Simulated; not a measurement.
# O2S2La2Cu2, a composed functional: a self-consistent calculation at fixed positions

Program: an electronic-structure code (development build), plane waves with its own PAW datasets. The cell is strained, with displaced atoms. It was generated, and needn't be a real material.

## Input

Lengths are in Å, energies in eV and positions fractional. Keys for the starting density, mixing and convergence are left out.

```yaml
crystal:
  lattice:
    - [4.105397, 0.060797, 0.070014]
    - [0.060797, 3.877845, -0.067527]
    - [0.149224, -0.143923, 8.302642]
  atoms:
    - { symbol: O, position: [0.250793, 0.74624, 0.99649] }
    - { symbol: O, position: [0.741893, 0.256876, 0.007656] }
    - { symbol: S, position: [0.248216, 0.247238, 0.65631] }
    - { symbol: S, position: [0.747039, 0.738826, 0.343082] }
    - { symbol: La, position: [0.254257, 0.250538, 0.149846] }
    - { symbol: La, position: [0.758827, 0.74475, 0.852596] }
    - { symbol: Cu, position: [0.262191, 0.75844, 0.497747] }
    - { symbol: Cu, position: [0.74861, 0.237726, 0.505937] }
kpoints:
  mp_grid: { grid: [3, 3, 2], shift: [0, 0, 0] }
magnetization:
  spin_polarized: false
scf:
  occupations: { method: fermi_dirac, width: 0.0131 }
hamiltonian:
  pseudopotentials: { kind: paw }
  xc:
    exchange: pbe
    correlation: pbe
    exx: { coeff: 0.228, omega: 0.146 }
basis:
  ecutwfc: 420
```

## Result

The hybrid ran on the mesh above. Its free energy and density were then corrected to a 5×5×2 mesh, by adding the change that a PBE run showed between the two meshes.

- Free energy: -28708.5523 eV per cell, -3588.5690 eV per atom (its zero depends on the PAW datasets)
- Valence electrons: 84
- k-points at the start of the run: 10
- Spin: not polarised

Electrons near each atom are the smooth valence density's integral over a sphere (radii in Å: O 0.95, S 1.32, La 1.40, Cu 1.40). The spheres may overlap, only waves up to 11 Å⁻¹ are summed, and the values aren't ionic charges.

| Atom | Electrons |
|---|---|
| O 1 | 5.78 |
| O 2 | 5.78 |
| S 3 | 5.50 |
| S 4 | 5.49 |
| La 5 | 8.26 |
| La 6 | 8.24 |
| Cu 7 | 18.74 |
| Cu 8 | 18.71 |

Long-wave Fourier components of the smooth valence density, as the integral over the cell of the density times exp(-iG·r), in electrons:

| h k l | d, Å | Re | Im |
|---|---|---|---|
| 0 0 1 | 8.295 | -19.6 | 0.17 |
| 0 0 2 | 4.147 | 36.6 | -0.99 |
| 1 0 0 | 4.102 | -1.53 | 0.03 |
| 0 1 0 | 3.875 | 1.32 | 0.02 |
| 1 0 1 | 3.730 | -2.04 | 0.50 |
| 1 0 -1 | 3.626 | 4.26 | -0.45 |
| 0 1 -1 | 3.559 | -0.21 | -0.12 |
| 0 1 1 | 3.464 | -4.44 | 0.21 |
| 1 0 2 | 2.970 | -11.8 | 0.32 |
| 0 1 -2 | 2.883 | 15.5 | 0.53 |
| 1 0 -2 | 2.866 | 7.97 | -0.14 |
| 1 1 0 | 2.862 | 25.1 | -0.61 |
| 0 1 2 | 2.783 | -11.3 | -0.16 |
| 1 -1 0 | 2.774 | -25.3 | 0.49 |

This state isn't known to be the ground state.
